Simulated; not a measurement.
# Co2Pd4O6, r2SCAN: a self-consistent calculation at fixed positions

Program: an electronic-structure code (development build), plane waves with its own PAW datasets. The cell is a known structure type with other elements put in, at an estimated volume. It was generated, and needn't be a real material.

## Input

Lengths are in Å, energies in eV and positions fractional. Keys for the starting density, mixing and convergence are left out.

```yaml
crystal:
  lattice:
    - [9.581339, 0.0, 0.0]
    - [0.0, 4.053217, 0.0]
    - [0.0, 0.0, 3.256749]
  atoms:
    - { symbol: Co, position: [0.25, 0.25, 0.3432] }
    - { symbol: Co, position: [0.75, 0.75, 0.6568] }
    - { symbol: Pd, position: [0.0843, 0.75, 0.8067] }
    - { symbol: Pd, position: [0.4157, 0.75, 0.8067] }
    - { symbol: Pd, position: [0.5843, 0.25, 0.1933] }
    - { symbol: Pd, position: [0.9157, 0.25, 0.1933] }
    - { symbol: O, position: [0.25, 0.75, 0.437] }
    - { symbol: O, position: [0.75, 0.25, 0.563] }
    - { symbol: O, position: [0.09, 0.25, 0.866] }
    - { symbol: O, position: [0.41, 0.25, 0.866] }
    - { symbol: O, position: [0.59, 0.75, 0.134] }
    - { symbol: O, position: [0.91, 0.75, 0.134] }
kpoints:
  mp_grid: { grid: [2, 5, 6], shift: [0.0, 0.5, 0.0] }
magnetization:
  spin_polarized: false
scf:
  occupations: { method: gaussian, width: 0.1949 }
  lower_state_search: "off"
hamiltonian:
  pseudopotentials: { kind: paw }
  xc: r2scan
basis:
  ecutwfc: 500
```

## Result

- Free energy: -41604.4693 eV per cell, -3467.0391 eV per atom (its zero depends on the PAW datasets)
- Energy extrapolated to zero smearing: -41604.3881 eV per cell
- Valence electrons: 142
- k-points at the start of the run: 24
- Spin: not polarised

Electrons near each atom are the smooth valence density's integral over a sphere (radii in Å: Co 1.39, Pd 1.40, O 0.95). The spheres may overlap, only waves up to 11 Å⁻¹ are summed, and the values aren't ionic charges.

| Atom | Electrons |
|---|---|
| Co 1 | 16.42 |
| Co 2 | 16.42 |
| Pd 3 | 17.73 |
| Pd 4 | 17.73 |
| Pd 5 | 17.73 |
| Pd 6 | 17.73 |
| O 7 | 5.71 |
| O 8 | 5.71 |
| O 9 | 5.72 |
| O 10 | 5.72 |
| O 11 | 5.72 |
| O 12 | 5.72 |

Long-wave Fourier components of the smooth valence density, as its integral over the cell times exp(-iG·r), in electrons:

| h k l | d, Å | Re | Im |
|---|---|---|---|
| 2 0 0 | 4.791 | -1.98 | 0.00 |
| 1 1 0 | 3.733 | -1.05 | 0.00 |
| 1 -1 0 | 3.733 | 1.05 | 0.00 |
| 0 0 1 | 3.257 | 6.53 | 0.00 |
| 1 0 1 | 3.083 | 4.83 | 0.00 |
| 1 0 -1 | 3.083 | -4.83 | 0.00 |
| 2 0 1 | 2.693 | 32.0 | 0.00 |
| 2 0 -1 | 2.693 | 32.0 | 0.00 |
| 0 1 1 | 2.539 | -41.9 | 0.00 |
| 0 1 -1 | 2.539 | 41.9 | 0.00 |
| 3 1 0 | 2.509 | 39.3 | 0.00 |
| 3 -1 0 | 2.509 | -39.3 | 0.00 |
| 1 1 1 | 2.454 | 6.90 | 0.00 |
| 1 1 -1 | 2.454 | 6.90 | 0.00 |

This state isn't known to be the ground state.
